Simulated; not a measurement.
# Pd2LaAl3, r2SCAN: a self-consistent calculation at fixed positions

Program: an electronic-structure code (development build), plane waves with its own PAW datasets. The cell matches entry 1522022 of the Crystallography Open Database, at 0.979 times its volume per atom.

## Input

Lengths are in Å, energies in eV and positions fractional. Keys for the starting density, mixing and convergence are left out.

```yaml
crystal:
  lattice:
    - [5.469938, 0.0, 0.0]
    - [-2.734969, 4.737108, 0.0]
    - [0.0, 0.0, 4.19735]
  atoms:
    - { symbol: Pd, position: [0.3333, 0.6667, 0.0] }
    - { symbol: Pd, position: [0.6666, 0.3333, 0.0] }
    - { symbol: La, position: [0.0, 0.0, 0.0] }
    - { symbol: Al, position: [0.5, 0.0, 0.5] }
    - { symbol: Al, position: [0.5, 0.5, 0.5] }
    - { symbol: Al, position: [0.0, 0.5, 0.5] }
kpoints:
  mp_grid: { grid: [4, 4, 4], shift: [0.0, 0.0, 0.5] }
magnetization:
  spin_polarized: false
scf:
  occupations: { method: fermi_dirac }
  lower_state_search: "off"
hamiltonian:
  pseudopotentials: { kind: paw }
  xc: r2scan
basis:
  ecutwfc: 500
```

## Result

- Free energy: -21862.6653 eV per cell, -3643.7776 eV per atom (its zero depends on the PAW datasets)
- Energy extrapolated to zero smearing: -21862.6125 eV per cell
- Valence electrons: 56
- k-points at the start of the run: 14
- Spin: not polarised

Electrons near each atom are the smooth valence density's integral over a sphere (radii in Å: Pd 1.40, La 1.40, Al 1.40). The spheres may overlap, only waves up to 11 Å⁻¹ are summed, and the values aren't ionic charges.

| Atom | Electrons |
|---|---|
| Pd 1 | 17.51 |
| Pd 2 | 17.51 |
| La 3 | 8.21 |
| Al 4 | 2.28 |
| Al 5 | 2.28 |
| Al 6 | 2.28 |

Long-wave Fourier components of the smooth valence density, as its integral over the cell times exp(-iG·r), in electrons:

| h k l | d, Å | Re | Im |
|---|---|---|---|
| 0 1 0 | 4.737 | -9.55 | 0.00 |
| 1 0 0 | 4.737 | -9.56 | 0.00 |
| 1 -1 0 | 4.737 | -9.56 | 0.00 |
| 0 0 1 | 4.197 | 30.9 | 0.00 |
| 0 1 1 | 3.142 | -7.21 | 0.00 |
| 0 1 -1 | 3.142 | -7.21 | 0.00 |
| 1 0 1 | 3.142 | -7.22 | 0.00 |
| 1 0 -1 | 3.142 | -7.22 | 0.00 |
| 1 -1 1 | 3.142 | -7.22 | 0.00 |
| 1 -1 -1 | 3.142 | -7.22 | 0.00 |
| 1 1 0 | 2.735 | 24.5 | 0.01 |
| 1 -2 0 | 2.735 | 24.5 | 0.01 |
| 2 -1 0 | 2.735 | 24.5 | 0.01 |
| 0 2 0 | 2.369 | -6.80 | 0.00 |

This state isn't known to be the ground state.
